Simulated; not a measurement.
# LuAg, a composed functional: a self-consistent calculation at fixed positions

Program: an electronic-structure code (development build), plane waves with its own PAW datasets. The cell is a known structure type with other elements put in, at an estimated volume. It was generated, and needn't be a real material.

## Input

Lengths are in Å, energies in eV and positions fractional. Keys for the starting density, mixing and convergence are left out.

```yaml
crystal:
  lattice:
    - [3.599174, 0.0, 0.0]
    - [0.0, 3.599174, 0.0]
    - [0.0, 0.0, 3.599174]
  atoms:
    - { symbol: Lu, position: [0.0, 0.0, 0.0] }
    - { symbol: Ag, position: [0.5, 0.5, 0.5] }
kpoints:
  mp_grid: { grid: [5, 5, 5], shift: [0.5, 0.5, 0.5] }
magnetization:
  spin_polarized: false
scf:
  occupations: { method: fermi_dirac }
  lower_state_search: "off"
hamiltonian:
  pseudopotentials: { kind: paw }
  xc: { exchange: { pbe: 0.75, rpw86: 0.25 }, correlation: vwn5 }
basis:
  ecutwfc: 420
```

## Result

- Free energy: -22490.1629 eV per cell, -11245.0815 eV per atom (its zero depends on the PAW datasets)
- Energy extrapolated to zero smearing: -22490.1357 eV per cell
- Valence electrons: 44
- k-points at the start of the run: 10
- Spin: not polarised

Electrons near each atom are the smooth valence density's integral over a sphere (radii in Å: Lu 1.40, Ag 1.40). The spheres may overlap, only waves up to 11 Å⁻¹ are summed, and the values aren't ionic charges.

| Atom | Electrons |
|---|---|
| Lu 1 | 22.80 |
| Ag 2 | 18.20 |

Long-wave Fourier components of the smooth valence density, as its integral over the cell times exp(-iG·r), in electrons:

| h k l | d, Å | Re | Im |
|---|---|---|---|
| 0 0 1 | 3.599 | 4.61 | 0.00 |
| 0 1 0 | 3.599 | 4.61 | 0.00 |
| 1 0 0 | 3.599 | 4.61 | 0.00 |
| 0 1 1 | 2.545 | 26.4 | 0.00 |
| 0 1 -1 | 2.545 | 26.4 | 0.00 |
| 1 0 1 | 2.545 | 26.4 | 0.00 |
| 1 0 -1 | 2.545 | 26.4 | 0.00 |
| 1 1 0 | 2.545 | 26.4 | 0.00 |
| 1 -1 0 | 2.545 | 26.4 | 0.00 |
| 1 1 1 | 2.078 | 4.41 | 0.00 |
| 1 1 -1 | 2.078 | 4.41 | 0.00 |
| 1 -1 1 | 2.078 | 4.41 | 0.00 |
| 1 -1 -1 | 2.078 | 4.41 | 0.00 |
| 0 0 2 | 1.800 | 18.2 | 0.00 |

This state isn't known to be the ground state.
